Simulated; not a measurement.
# Cu5Zr, a composed functional: a self-consistent calculation at fixed positions

Program: an electronic-structure code (development build), plane waves with its own PAW datasets. The cell matches entry 1524372 of the Crystallography Open Database, at 0.990 times its volume per atom.

## Input

Lengths are in Å, energies in eV and positions fractional. Keys for the starting density, mixing and convergence are left out.

```yaml
crystal:
  lattice:
    - [0.0, 3.423683, 3.423683]
    - [3.423683, 0.0, 3.423683]
    - [3.423683, 3.423683, 0.0]
  atoms:
    - { symbol: Cu, position: [0.25, 0.25, 0.25] }
    - { symbol: Cu, position: [0.625, 0.625, 0.625] }
    - { symbol: Cu, position: [0.125, 0.625, 0.625] }
    - { symbol: Cu, position: [0.625, 0.625, 0.125] }
    - { symbol: Cu, position: [0.625, 0.125, 0.625] }
    - { symbol: Zr, position: [0.0, 0.0, 0.0] }
kpoints:
  mp_grid: { grid: [5, 5, 5], shift: [0.0, 0.0, 0.0] }
magnetization:
  spin_polarized: false
scf:
  occupations: { method: fermi_dirac }
  lower_state_search: "off"
hamiltonian:
  pseudopotentials: { kind: paw }
  xc: { exchange: r2scan, correlation: pbesol }
basis:
  ecutwfc: 500
```

## Result

- Free energy: -37382.3410 eV per cell, -6230.3902 eV per atom (its zero depends on the PAW datasets)
- Energy extrapolated to zero smearing: -37382.2938 eV per cell
- Valence electrons: 107
- k-points at the start of the run: 10
- Spin: not polarised

Electrons near each atom are the smooth valence density's integral over a sphere (radii in Å: Cu 1.40, Zr 1.40). The spheres may overlap, only waves up to 11 Å⁻¹ are summed, and the values aren't ionic charges.

| Atom | Electrons |
|---|---|
| Cu 1 | 18.53 |
| Cu 2 | 18.98 |
| Cu 3 | 18.98 |
| Cu 4 | 18.98 |
| Cu 5 | 18.98 |
| Zr 6 | 9.95 |

Long-wave Fourier components of the smooth valence density, as its integral over the cell times exp(-iG·r), in electrons:

| h k l | d, Å | Re | Im |
|---|---|---|---|
| 0 1 0 | 3.953 | -15.2 | 6.70 |
| 1 0 0 | 3.953 | -15.2 | 6.70 |
| 0 0 1 | 3.953 | -15.2 | 6.70 |
| 1 1 1 | 3.953 | -15.2 | -6.70 |
| 0 1 1 | 3.424 | -8.70 | 0.00 |
| 1 0 1 | 3.424 | -8.70 | 0.00 |
| 1 1 0 | 3.424 | -8.70 | 0.00 |
| 1 -1 0 | 2.421 | 17.4 | 0.00 |
| 0 1 -1 | 2.421 | 17.4 | 0.00 |
| 1 0 -1 | 2.421 | 17.4 | 0.00 |
| 1 2 1 | 2.421 | 17.4 | 0.00 |
| 2 1 1 | 2.421 | 17.4 | 0.00 |
| 1 1 2 | 2.421 | 17.4 | 0.00 |
| 0 2 1 | 2.065 | 19.8 | 28.1 |

This state isn't known to be the ground state.
